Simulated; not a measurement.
# Se4CrNb2, PBE: a self-consistent calculation at fixed positions

Program: an electronic-structure code (development build), plane waves with its own PAW datasets. The cell is strained, with displaced atoms. It was generated, and needn't be a real material.

## Input

Lengths are in Å, energies in eV and positions fractional. Keys for the starting density, mixing and convergence are left out.

```yaml
crystal:
  lattice:
    - [0.009973, 3.505034, 0.062923]
    - [4.103911, -1.641807, 5.653223]
    - [2.882436, -0.090612, -5.49564]
  atoms:
    - { symbol: Se, position: [0.635319, 0.260746, 0.962005] }
    - { symbol: Se, position: [0.344896, 0.713232, 0.011653] }
    - { symbol: Cr, position: [0.009135, 0.013057, 0.010138] }
    - { symbol: Se, position: [0.963961, 0.783067, 0.529684] }
    - { symbol: Se, position: [0.126081, 0.248359, 0.454505] }
    - { symbol: Nb, position: [0.265105, 0.504232, 0.287046] }
    - { symbol: Nb, position: [0.71597, 0.475928, 0.668831] }
kpoints:
  mp_grid: { grid: [5, 3, 3], shift: [0.5, 0.5, 0.5] }
magnetization:
  spin_polarized: false
scf:
  occupations: { method: fermi_dirac }
  lower_state_search: "off"
hamiltonian:
  pseudopotentials: { kind: paw }
  xc: pbe
basis:
  ecutwfc: 420
```

## Result

- Free energy: -34361.5332 eV per cell, -4908.7905 eV per atom (its zero depends on the PAW datasets)
- Energy extrapolated to zero smearing: -34361.4187 eV per cell
- Valence electrons: 104
- k-points at the start of the run: 23
- Spin: not polarised

Electrons near each atom are the smooth valence density's integral over a sphere (radii in Å: Se 1.40, Cr 1.40, Nb 1.40). The spheres may overlap, only waves up to 11 Å⁻¹ are summed, and the values aren't ionic charges.

| Atom | Electrons |
|---|---|
| Se 1 | 15.21 |
| Se 2 | 15.15 |
| Cr 3 | 13.17 |
| Se 4 | 15.21 |
| Se 5 | 15.61 |
| Nb 6 | 11.59 |
| Nb 7 | 11.65 |

Long-wave Fourier components of the smooth valence density, as its integral over the cell times exp(-iG·r), in electrons:

| h k l | d, Å | Re | Im |
|---|---|---|---|
| 0 1 0 | 6.278 | -10.4 | -3.03 |
| 0 1 -1 | 5.569 | 13.2 | -1.20 |
| 0 0 1 | 5.555 | 4.93 | -0.92 |
| 0 2 -1 | 3.475 | 8.78 | -8.55 |
| 0 1 1 | 3.465 | 9.13 | 0.32 |
| 1 0 0 | 3.393 | 13.0 | -7.32 |
| 1 -1 0 | 3.356 | 8.16 | -1.88 |
| 0 2 0 | 3.139 | -19.2 | 0.97 |
| 0 1 -2 | 3.102 | 2.74 | 0.44 |
| 1 0 -1 | 3.089 | -2.85 | 4.52 |
| 1 -1 1 | 3.013 | 1.10 | 1.59 |
| 1 1 -1 | 2.794 | 27.1 | -4.52 |
| 0 2 -2 | 2.784 | -37.5 | 7.11 |
| 0 0 2 | 2.777 | 37.7 | 1.43 |

This state isn't known to be the ground state.
